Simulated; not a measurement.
# Br9Rb4V2, r2SCAN: a self-consistent calculation at fixed positions

Program: an electronic-structure code (development build), plane waves with its own PAW datasets. The system is an isolated atom, molecule or cluster in a periodic box.

## Input

Lengths are in Å, energies in eV and positions fractional. Keys for the starting density, mixing and convergence are left out.

```yaml
crystal:
  lattice:
    - [14.465615, 0.0, 0.0]
    - [0.0, 14.880754, 0.0]
    - [0.0, 0.0, 14.242677]
  atoms:
    - { symbol: Br, position: [0.307926999, 0.343291685, 0.40641188] }
    - { symbol: Rb, position: [0.54523425, 0.252345196, 0.520331831] }
    - { symbol: Br, position: [0.740412912, 0.421123842, 0.449549315] }
    - { symbol: Br, position: [0.541276063, 0.372399889, 0.282890401] }
    - { symbol: Br, position: [0.261321133, 0.575730005, 0.383409396] }
    - { symbol: Rb, position: [0.438963059, 0.747654804, 0.478527848] }
    - { symbol: Br, position: [0.50684742, 0.610620089, 0.263650357] }
    - { symbol: Br, position: [0.692132152, 0.653211765, 0.428947291] }
    - { symbol: Rb, position: [0.259587088, 0.467244939, 0.633303146] }
    - { symbol: V, position: [0.405589722, 0.473728398, 0.332929143], spin: -0.67 }
    - { symbol: V, position: [0.616933875, 0.511961884, 0.359762222], spin: -0.67 }
    - { symbol: Rb, position: [0.67847188, 0.542261016, 0.680850473] }
    - { symbol: Br, position: [0.49536547, 0.500578259, 0.494247763] }
    - { symbol: Br, position: [0.436089978, 0.639535006, 0.719225613] }
    - { symbol: Br, position: [0.487327093, 0.38580673, 0.736349643] }
kpoints:
  mp_grid: { grid: [1, 1, 1], shift: [0.0, 0.0, 0.0] }
magnetization:
  spin_polarized: true
scf:
  occupations: { method: gaussian, width: 0.1323 }
  lower_state_search: "off"
hamiltonian:
  pseudopotentials: { kind: paw }
  xc: r2scan
basis:
  ecutwfc: 500
```

## Result

- Free energy: -44101.2401 eV per cell, -2940.0827 eV per atom (its zero depends on the PAW datasets)
- Valence electrons: 125
- Spin: collinear
- Total spin moment of the cell: about -5.1 μB

Electrons near each atom are the smooth valence density's integral over a sphere (radii in Å: Br 1.40, Rb 1.40, V 1.40). The spheres may overlap, only waves up to 11 Å⁻¹ are summed, and the values aren't ionic charges. The spin moments are the program's own, from other spheres that don't overlap.

| Atom | Electrons | Spin moment, μB |
|---|---|---|
| Br 1 | 6.09 | 0.01 |
| Rb 2 | 7.42 | 0.00 |
| Br 3 | 6.10 | 0.01 |
| Br 4 | 6.14 | 0.01 |
| Br 5 | 6.07 | 0.01 |
| Rb 6 | 7.42 | 0.00 |
| Br 7 | 6.12 | 0.02 |
| Br 8 | 6.10 | 0.01 |
| Rb 9 | 7.42 | 0.00 |
| V 10 | 11.70 | -2.31 |
| V 11 | 11.81 | -2.18 |
| Rb 12 | 7.42 | 0.00 |
| Br 13 | 6.11 | 0.03 |
| Br 14 | 6.03 | 0.02 |
| Br 15 | 6.04 | 0.02 |

Long-wave Fourier components of the smooth valence density, as its integral over the cell times exp(-iG·r), in electrons:

| h k l | d, Å | Re | Im |
|---|---|---|---|
| 0 1 0 | 14.881 | -88.3 | -0.54 |
| 1 0 0 | 14.466 | -79.3 | -1.78 |
| 0 0 1 | 14.243 | -74.1 | -20.4 |
| 1 1 0 | 10.372 | 50.7 | 0.78 |
| 1 -1 0 | 10.372 | 53.5 | -0.05 |
| 0 1 1 | 10.289 | 48.1 | 18.0 |
| 0 1 -1 | 10.289 | 48.9 | -16.0 |
| 1 0 1 | 10.149 | 43.5 | 14.5 |
| 1 0 -1 | 10.149 | 41.3 | -15.0 |
| 1 1 1 | 8.385 | -23.8 | -12.2 |
| 1 1 -1 | 8.385 | -22.9 | 13.3 |
| 1 -1 1 | 8.385 | -26.3 | -14.2 |
| 1 -1 -1 | 8.385 | -23.7 | 16.2 |
| 0 2 0 | 7.440 | 29.7 | 1.36 |

This state isn't known to be the ground state.
